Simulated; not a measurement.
# SrGaHB, LDA with spin-orbit coupling: a self-consistent calculation at fixed positions

Program: an electronic-structure code (development build), plane waves with its own PAW datasets. The cell is a known structure type with other elements put in, at an estimated volume. It was generated, and needn't be a real material.

## Input

Lengths are in Å, energies in eV and positions fractional. Keys for the starting density, mixing and convergence are left out.

```yaml
crystal:
  lattice:
    - [1.978219, 3.426376, 0.0]
    - [-1.978219, 3.426376, 0.0]
    - [0.0, 0.0, 4.725791]
  atoms:
    - { symbol: Sr, position: [0.0, 0.0, 0.0] }
    - { symbol: Ga, position: [0.6667, 0.6666, 0.5494] }
    - { symbol: H, position: [0.6667, 0.6666, 0.9031] }
    - { symbol: B, position: [0.3333, 0.3334, 0.4444] }
kpoints:
  mp_grid: { grid: [5, 5, 4], shift: [0.0, 0.0, 0.5] }
magnetization:
  noncollinear: true
  spin_orbit: true
scf:
  occupations: { method: gaussian, width: 0.2957 }
hamiltonian:
  pseudopotentials: { kind: paw_fr }
  xc: lda
basis:
  ecutwfc: 420
```

## Result

- Free energy: -7317.2025 eV per cell, -1829.3006 eV per atom (its zero depends on the PAW datasets)
- Energy extrapolated to zero smearing: -7317.1363 eV per cell
- Valence electrons: 27
- k-points at the start of the run: 30
- Spin: spinor wavefunctions, with every site's spin moment under 0.01 μB

Electrons near each atom are the smooth valence density's integral over a sphere (radii in Å: Sr 1.40, Ga 1.40, H 0.66, B 1.15). The spheres may overlap, only waves up to 11 Å⁻¹ are summed, and the values aren't ionic charges.

| Atom | Electrons |
|---|---|
| Sr 1 | 8.14 |
| Ga 2 | 12.22 |
| H 3 | 0.69 |
| B 4 | 2.43 |

Long-wave Fourier components of the smooth valence density, as its integral over the cell times exp(-iG·r), in electrons:

| h k l | d, Å | Re | Im |
|---|---|---|---|
| 0 0 1 | 4.726 | -4.91 | 3.05 |
| 1 0 0 | 3.426 | -0.72 | 7.63 |
| 1 1 0 | 3.426 | -0.72 | -7.63 |
| 0 1 0 | 3.426 | -0.73 | 7.63 |
| 1 0 1 | 2.774 | 5.59 | -7.07 |
| 1 0 -1 | 2.774 | 11.6 | -4.44 |
| 1 1 1 | 2.774 | 11.6 | 4.44 |
| 1 1 -1 | 2.774 | 5.59 | 7.07 |
| 0 1 1 | 2.774 | 5.60 | -7.07 |
| 0 1 -1 | 2.774 | 11.6 | -4.44 |
| 0 0 2 | 2.363 | 10.4 | -3.50 |
| 2 1 0 | 1.978 | 9.88 | 0.00 |
| 1 2 0 | 1.978 | 9.88 | 0.00 |
| 1 -1 0 | 1.978 | 9.88 | 0.00 |

This state isn't known to be the ground state.
